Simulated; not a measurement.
# Na4Tl2Si2O8, a composed functional: a self-consistent calculation at fixed positions

Program: an electronic-structure code (development build), plane waves with its own PAW datasets. The cell is a known structure type with other elements put in, then strained and with its atoms displaced. It was generated, and needn't be a real material.

## Input

Lengths are in Å, energies in eV and positions fractional. Keys for the starting density, mixing and convergence are left out.

```yaml
crystal:
  lattice:
    - [7.089389, 0.027848, -0.063544]
    - [0.02158, 5.516371, 0.005983]
    - [-0.056672, 0.005726, 5.269263]
  atoms:
    - { symbol: Na, position: [0.743114, 0.697452, 0.004249] }
    - { symbol: Na, position: [0.248962, 0.314479, 0.506374] }
    - { symbol: Na, position: [0.506454, 0.176059, 0.013061] }
    - { symbol: Na, position: [0.004596, 0.815743, 0.505344] }
    - { symbol: Tl, position: [0.000264, 0.189255, 0.989352] }
    - { symbol: Tl, position: [0.509053, 0.817925, 0.491083] }
    - { symbol: Si, position: [0.24701, 0.687845, 0.999167] }
    - { symbol: Si, position: [0.753356, 0.309918, 0.511561] }
    - { symbol: O, position: [0.726557, 0.595349, 0.442415] }
    - { symbol: O, position: [0.229708, 0.405511, 0.940787] }
    - { symbol: O, position: [0.546325, 0.151155, 0.439645] }
    - { symbol: O, position: [0.061031, 0.852705, 0.929624] }
    - { symbol: O, position: [0.929031, 0.222806, 0.35526] }
    - { symbol: O, position: [0.434941, 0.775802, 0.85271] }
    - { symbol: O, position: [0.278718, 0.700346, 0.31338] }
    - { symbol: O, position: [0.791279, 0.315866, 0.7951] }
kpoints:
  mp_grid: { grid: [3, 3, 4], shift: [0.5, 0.5, 0.0] }
magnetization:
  spin_polarized: false
scf:
  occupations: { method: fermi_dirac, width: 0.0547 }
  lower_state_search: "off"
hamiltonian:
  pseudopotentials: { kind: paw }
  xc: { exchange: { rpbe: 0.78, rpw86: 0.22 }, correlation: pbe }
basis:
  ecutwfc: 420
```

## Result

- Free energy: -34752.6352 eV per cell, -2172.0397 eV per atom (its zero depends on the PAW datasets)
- Energy extrapolated to zero smearing: -34752.6191 eV per cell
- Valence electrons: 118
- k-points at the start of the run: 19
- Spin: not polarised

Electrons near each atom are the smooth valence density's integral over a sphere (radii in Å: Na 1.40, Tl 1.40, Si 1.40, O 0.95). The spheres may overlap, only waves up to 11 Å⁻¹ are summed, and the values aren't ionic charges.

| Atom | Electrons |
|---|---|
| Na 1 | 8.39 |
| Na 2 | 8.40 |
| Na 3 | 8.42 |
| Na 4 | 8.45 |
| Tl 5 | 12.15 |
| Tl 6 | 12.20 |
| Si 7 | 7.31 |
| Si 8 | 7.72 |
| O 9 | 5.92 |
| O 10 | 5.91 |
| O 11 | 5.89 |
| O 12 | 5.93 |
| O 13 | 5.93 |
| O 14 | 5.90 |
| O 15 | 5.89 |
| O 16 | 6.04 |

Long-wave Fourier components of the smooth valence density, as its integral over the cell times exp(-iG·r), in electrons:

| h k l | d, Å | Re | Im |
|---|---|---|---|
| 1 0 0 | 7.088 | -0.08 | 0.27 |
| 0 1 0 | 5.516 | 2.52 | 0.35 |
| 0 0 1 | 5.269 | -0.85 | 0.64 |
| 1 1 0 | 4.370 | -0.22 | -8.13 |
| 1 -1 0 | 4.337 | -1.34 | 8.34 |
| 1 0 -1 | 4.269 | 8.98 | -2.23 |
| 1 0 1 | 4.189 | 7.52 | -0.07 |
| 0 1 1 | 3.814 | 1.05 | -7.72 |
| 0 1 -1 | 3.806 | -0.05 | -6.41 |
| 2 0 0 | 3.544 | 8.93 | 0.26 |
| 1 1 -1 | 3.381 | 0.73 | -1.19 |
| 1 -1 -1 | 3.371 | 2.31 | 0.34 |
| 1 1 1 | 3.347 | 5.01 | 0.06 |
| 1 -1 1 | 3.326 | 3.97 | 1.41 |

This state isn't known to be the ground state.
